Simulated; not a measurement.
# RhMn3N, r2SCANh: a self-consistent calculation at fixed positions

Program: an electronic-structure code (development build), plane waves with its own PAW datasets. The cell is a known structure type with other elements put in, then strained and with its atoms displaced. It was generated, and needn't be a real material.

## Input

Lengths are in Å, energies in eV and positions fractional. Keys for the starting density, mixing and convergence are left out.

```yaml
crystal:
  lattice:
    - [3.84903, 0.000429, 0.00105]
    - [0.000429, 3.83853, 0.000628]
    - [0.00105, 0.000628, 3.850602]
  atoms:
    - { symbol: Rh, position: [0.993742, 0.988348, 0.992265], spin: 1.0 }
    - { symbol: Mn, position: [0.982382, 0.483454, 0.473875], spin: -4.5 }
    - { symbol: Mn, position: [0.494282, 0.993466, 0.504352], spin: 4.5 }
    - { symbol: Mn, position: [0.493152, 0.49515, 0.002881], spin: 4.5 }
    - { symbol: "N", position: [0.519739, 0.511426, 0.49634] }
kpoints:
  mp_grid: { grid: [3, 3, 3], shift: [0, 0, 0] }
magnetization:
  spin_polarized: true
scf:
  occupations: { method: fermi_dirac }
hamiltonian:
  pseudopotentials: { kind: paw }
  xc: r2scanh
basis:
  ecutwfc: 500
```

## Result

The hybrid ran on the mesh above. Its free energy and density were then corrected to a 5×5×5 mesh, by adding the change that an r2SCAN run showed between the two meshes.

- Free energy: -18511.1750 eV per cell, -3702.2350 eV per atom (its zero depends on the PAW datasets)
- Valence electrons: 67
- k-points at the start of the run: 14
- Spin: collinear
- Total spin moment of the cell: about 3.7 μB

Electrons near each atom are the smooth valence density's integral over a sphere (radii in Å: Rh 1.40, Mn 1.40, N 1.02). The spheres may overlap, only waves up to 11 Å⁻¹ are summed, and the values aren't ionic charges. The spin moments are the program's own, from other spheres that don't overlap.

| Atom | Electrons | Spin moment, μB |
|---|---|---|
| Rh 1 | 16.49 | 0.24 |
| Mn 2 | 15.13 | -2.96 |
| Mn 3 | 15.08 | 3.10 |
| Mn 4 | 15.04 | 3.17 |
| N 5 | 5.40 | -0.02 |

Long-wave Fourier components of the smooth valence density, as the integral over the cell of the density times exp(-iG·r), in electrons:

| h k l | d, Å | Re | Im |
|---|---|---|---|
| 0 0 1 | 3.851 | -2.72 | -1.29 |
| 1 0 0 | 3.849 | -2.96 | 1.37 |
| 0 1 0 | 3.838 | -2.83 | 0.12 |
| 1 0 1 | 2.723 | 3.54 | -2.29 |
| 1 0 -1 | 2.721 | 3.20 | -0.03 |
| 0 1 1 | 2.719 | 2.80 | 3.36 |
| 1 1 0 | 2.718 | 3.32 | -1.66 |
| 0 1 -1 | 2.718 | 3.23 | -1.80 |
| 1 -1 0 | 2.718 | 3.20 | -0.40 |
| 1 1 1 | 2.221 | 29.4 | 5.62 |
| 1 -1 1 | 2.220 | 29.9 | 1.28 |
| 1 -1 -1 | 2.220 | 29.9 | -1.29 |
| 1 1 -1 | 2.220 | 30.0 | 3.10 |
| 0 0 2 | 1.925 | 29.5 | 2.36 |

This state isn't known to be the ground state. The atoms' spin moments are those before the correction to the finer mesh.
